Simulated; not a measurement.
# Nb4Hf6Ga6, a composed functional: a self-consistent calculation at fixed positions

Program: an electronic-structure code (development build), plane waves with its own PAW datasets. The cell is disordered. It was generated, and needn't be a real material.

## Input

Lengths are in Å, energies in eV and positions fractional. Keys for the starting density, mixing and convergence are left out.

```yaml
crystal:
  lattice:
    - [6.220848, -0.598728, 1.508556]
    - [0.983719, 7.57761, 0.667564]
    - [0.360313, -1.992053, 6.829543]
  atoms:
    - { symbol: Nb, position: [0.744059, 0.033097, 0.102537] }
    - { symbol: Nb, position: [0.028537, 0.631769, 0.065988] }
    - { symbol: Nb, position: [0.891803, 0.558616, 0.625777] }
    - { symbol: Nb, position: [0.846571, 0.938501, 0.684871] }
    - { symbol: Hf, position: [0.573163, 0.189533, 0.584401] }
    - { symbol: Hf, position: [0.970076, 0.281912, 0.833292] }
    - { symbol: Hf, position: [0.304706, 0.529369, 0.296226] }
    - { symbol: Hf, position: [0.341817, 0.956304, 0.025045] }
    - { symbol: Hf, position: [0.549988, 0.755971, 0.517395] }
    - { symbol: Hf, position: [0.760722, 0.398463, 0.278628] }
    - { symbol: Ga, position: [0.150966, 0.790848, 0.77297] }
    - { symbol: Ga, position: [0.633199, 0.6862, 0.033061] }
    - { symbol: Ga, position: [0.299204, 0.490482, 0.70385] }
    - { symbol: Ga, position: [0.246011, 0.011423, 0.51927] }
    - { symbol: Ga, position: [0.316224, 0.293536, 0.967139] }
    - { symbol: Ga, position: [0.973496, 0.942151, 0.311878] }
kpoints:
  mp_grid: { grid: [3, 3, 3], shift: [0.0, 0.0, 0.5] }
magnetization:
  spin_polarized: false
scf:
  occupations: { method: gaussian, width: 0.0129 }
  lower_state_search: "off"
hamiltonian:
  pseudopotentials: { kind: paw }
  xc: { exchange: pbe, correlation: pbe }
basis:
  ecutwfc: 420
```

## Result

- Free energy: -135229.1192 eV per cell, -8451.8199 eV per atom (its zero depends on the PAW datasets)
- Energy extrapolated to zero smearing: -135229.1183 eV per cell
- Valence electrons: 286
- k-points at the start of the run: 14
- Spin: not polarised

Electrons near each atom are the smooth valence density's integral over a sphere (radii in Å: Nb 1.40, Hf 1.40, Ga 1.40). The spheres may overlap, only waves up to 11 Å⁻¹ are summed, and the values aren't ionic charges.

| Atom | Electrons |
|---|---|
| Nb 1 | 11.37 |
| Nb 2 | 11.50 |
| Nb 3 | 11.34 |
| Nb 4 | 11.64 |
| Hf 5 | 24.04 |
| Hf 6 | 24.05 |
| Hf 7 | 24.00 |
| Hf 8 | 23.96 |
| Hf 9 | 24.10 |
| Hf 10 | 24.11 |
| Ga 11 | 12.68 |
| Ga 12 | 12.14 |
| Ga 13 | 12.43 |
| Ga 14 | 12.29 |
| Ga 15 | 12.31 |
| Ga 16 | 12.45 |

Long-wave Fourier components of the smooth valence density, as its integral over the cell times exp(-iG·r), in electrons:

| h k l | d, Å | Re | Im |
|---|---|---|---|
| 0 1 0 | 7.485 | -4.99 | 3.27 |
| 0 0 1 | 6.641 | -7.56 | 6.05 |
| 1 0 0 | 6.092 | -11.3 | -3.95 |
| 0 1 -1 | 5.591 | -6.12 | -25.2 |
| 1 0 1 | 5.422 | 35.0 | -5.86 |
| 1 1 0 | 5.018 | 8.22 | -9.82 |
| 1 -1 1 | 4.545 | -12.7 | -5.78 |
| 0 1 1 | 4.515 | 17.6 | 11.5 |
| 1 -1 0 | 4.478 | -21.5 | 8.09 |
| 1 1 1 | 4.252 | -20.1 | -35.1 |
| 1 0 -1 | 3.915 | 14.2 | -31.5 |
| 1 1 -1 | 3.794 | -15.5 | 5.47 |
| 0 2 0 | 3.743 | 11.2 | 15.5 |
| 0 2 -1 | 3.604 | -4.95 | 61.0 |

This state isn't known to be the ground state.
